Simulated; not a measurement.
# CoF6K, r2SCAN: a self-consistent calculation at fixed positions

Program: an electronic-structure code (development build), plane waves with its own PAW datasets. The cell is a known structure type with other elements put in, at an estimated volume. It was generated, and needn't be a real material.

## Input

Lengths are in Å, energies in eV and positions fractional. Keys for the starting density, mixing and convergence are left out.

```yaml
crystal:
  lattice:
    - [4.93116, 0.0, 0.0]
    - [-0.616331, 4.892489, 0.0]
    - [-0.616331, -0.698839, 4.842328]
  atoms:
    - { symbol: Co, position: [0.0, 0.0, 0.0] }
    - { symbol: F, position: [0.717, 0.789, 0.103] }
    - { symbol: F, position: [0.103, 0.717, 0.789] }
    - { symbol: F, position: [0.789, 0.103, 0.717] }
    - { symbol: F, position: [0.283, 0.211, 0.897] }
    - { symbol: F, position: [0.897, 0.283, 0.211] }
    - { symbol: F, position: [0.211, 0.897, 0.283] }
    - { symbol: K, position: [0.5, 0.5, 0.5] }
kpoints:
  mp_grid: { grid: [4, 4, 4], shift: [0.0, 0.0, 0.0] }
magnetization:
  spin_polarized: false
scf:
  occupations: { method: fermi_dirac }
  lower_state_search: "off"
hamiltonian:
  pseudopotentials: { kind: paw }
  xc: r2scan
basis:
  ecutwfc: 500
```

## Result

- Free energy: -11530.7208 eV per cell, -1441.3401 eV per atom (its zero depends on the PAW datasets)
- Energy extrapolated to zero smearing: -11530.5536 eV per cell
- Valence electrons: 68
- k-points at the start of the run: 14
- Spin: not polarised

Electrons near each atom are the smooth valence density's integral over a sphere (radii in Å: Co 1.39, F 0.96, K 1.40). The spheres may overlap, only waves up to 11 Å⁻¹ are summed, and the values aren't ionic charges.

| Atom | Electrons |
|---|---|
| Co 1 | 18.60 |
| F 2 | 6.64 |
| F 3 | 6.64 |
| F 4 | 6.64 |
| F 5 | 6.64 |
| F 6 | 6.64 |
| F 7 | 6.64 |
| K 8 | 7.79 |

Long-wave Fourier components of the smooth valence density, as its integral over the cell times exp(-iG·r), in electrons:

| h k l | d, Å | Re | Im |
|---|---|---|---|
| 0 0 1 | 4.842 | 18.3 | 0.00 |
| 1 0 0 | 4.842 | 18.3 | 0.00 |
| 0 1 0 | 4.842 | 18.3 | 0.00 |
| 1 0 -1 | 3.698 | 16.3 | 0.00 |
| 0 1 -1 | 3.698 | 16.3 | 0.00 |
| 1 -1 0 | 3.698 | 16.3 | 0.00 |
| 0 1 1 | 3.203 | 20.2 | 0.00 |
| 1 0 1 | 3.203 | 20.2 | 0.00 |
| 1 1 0 | 3.203 | 20.2 | 0.00 |
| 1 1 -1 | 2.939 | 13.6 | 0.00 |
| 1 -1 1 | 2.939 | 13.6 | 0.00 |
| 1 -1 -1 | 2.939 | 13.6 | 0.00 |
| 1 1 1 | 2.466 | -15.4 | 0.00 |
| 0 0 2 | 2.421 | 0.42 | 0.00 |

This state isn't known to be the ground state.
